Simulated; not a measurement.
# O9Mn2Na2Ca3, PBE: a self-consistent calculation at fixed positions

Program: an electronic-structure code (development build), plane waves with its own PAW datasets. The cell is a known structure type with other elements put in, then strained and with its atoms displaced. It was generated, and needn't be a real material.

## Input

Lengths are in Å, energies in eV and positions fractional. Keys for the starting density, mixing and convergence are left out.

```yaml
crystal:
  lattice:
    - [2.701299, 4.749482, -0.041208]
    - [-2.847205, 4.833721, 0.014085]
    - [-2.874673, 1.617764, 7.769972]
  atoms:
    - { symbol: O, position: [0.183288, 0.047072, 0.306842] }
    - { symbol: O, position: [0.780048, 0.847053, 0.313963] }
    - { symbol: O, position: [0.380761, 0.484295, 0.309381] }
    - { symbol: O, position: [0.199691, 0.955939, 0.681278] }
    - { symbol: O, position: [0.646601, 0.154794, 0.697727] }
    - { symbol: O, position: [0.847708, 0.526791, 0.691836] }
    - { symbol: O, position: [0.270547, 0.72707, 0.992256] }
    - { symbol: O, position: [0.992384, 0.276958, 0.99626] }
    - { symbol: O, position: [0.727031, 0.98159, 0.993453] }
    - { symbol: Mn, position: [0.079167, 0.846921, 0.199201] }
    - { symbol: Mn, position: [0.924921, 0.112824, 0.812813] }
    - { symbol: Na, position: [0.204214, 0.579015, 0.612803] }
    - { symbol: Na, position: [0.788495, 0.414508, 0.398736] }
    - { symbol: Ca, position: [0.388156, 0.242401, 0.117741] }
    - { symbol: Ca, position: [0.613914, 0.760355, 0.882688] }
    - { symbol: Ca, position: [0.480097, 0.025832, 0.480714] }
kpoints:
  mp_grid: { grid: [4, 4, 3], shift: [0.5, 0.0, 0.5] }
magnetization:
  spin_polarized: false
scf:
  occupations: { method: fermi_dirac }
  lower_state_search: "off"
hamiltonian:
  pseudopotentials: { kind: paw }
  xc: pbe
basis:
  ecutwfc: 420
```

## Result

- Free energy: -21333.4643 eV per cell, -1333.3415 eV per atom (its zero depends on the PAW datasets)
- Energy extrapolated to zero smearing: -21333.1963 eV per cell
- Valence electrons: 132
- k-points at the start of the run: 24
- Spin: not polarised

Electrons near each atom are the smooth valence density's integral over a sphere (radii in Å: O 0.95, Mn 1.40, Na 1.40, Ca 1.40). The spheres may overlap, only waves up to 11 Å⁻¹ are summed, and the values aren't ionic charges.

| Atom | Electrons |
|---|---|
| O 1 | 5.64 |
| O 2 | 5.64 |
| O 3 | 5.70 |
| O 4 | 5.60 |
| O 5 | 5.73 |
| O 6 | 5.56 |
| O 7 | 5.61 |
| O 8 | 5.54 |
| O 9 | 5.64 |
| Mn 10 | 15.27 |
| Mn 11 | 15.71 |
| Na 12 | 8.43 |
| Na 13 | 8.44 |
| Ca 14 | 8.84 |
| Ca 15 | 8.93 |
| Ca 16 | 8.82 |

Long-wave Fourier components of the smooth valence density, as its integral over the cell times exp(-iG·r), in electrons:

| h k l | d, Å | Re | Im |
|---|---|---|---|
| 0 0 1 | 7.746 | 5.50 | -0.31 |
| 0 1 1 | 4.775 | 17.1 | 2.51 |
| 1 1 0 | 4.697 | 13.8 | 2.42 |
| 1 0 0 | 4.624 | 11.9 | -0.53 |
| 0 1 0 | 4.464 | 20.6 | 1.60 |
| 1 1 1 | 4.419 | 18.4 | 2.70 |
| 1 0 -1 | 4.418 | 21.4 | -1.89 |
| 0 0 2 | 3.873 | -13.4 | 3.97 |
| 0 1 2 | 3.756 | -6.19 | 1.45 |
| 1 1 -1 | 3.707 | -2.89 | -0.39 |
| 1 0 1 | 3.636 | -7.03 | 4.12 |
| 1 0 -2 | 3.351 | 7.04 | 2.89 |
| 0 1 -1 | 3.336 | 4.53 | 0.95 |
| 1 1 2 | 3.325 | 3.07 | -2.39 |

This state isn't known to be the ground state.
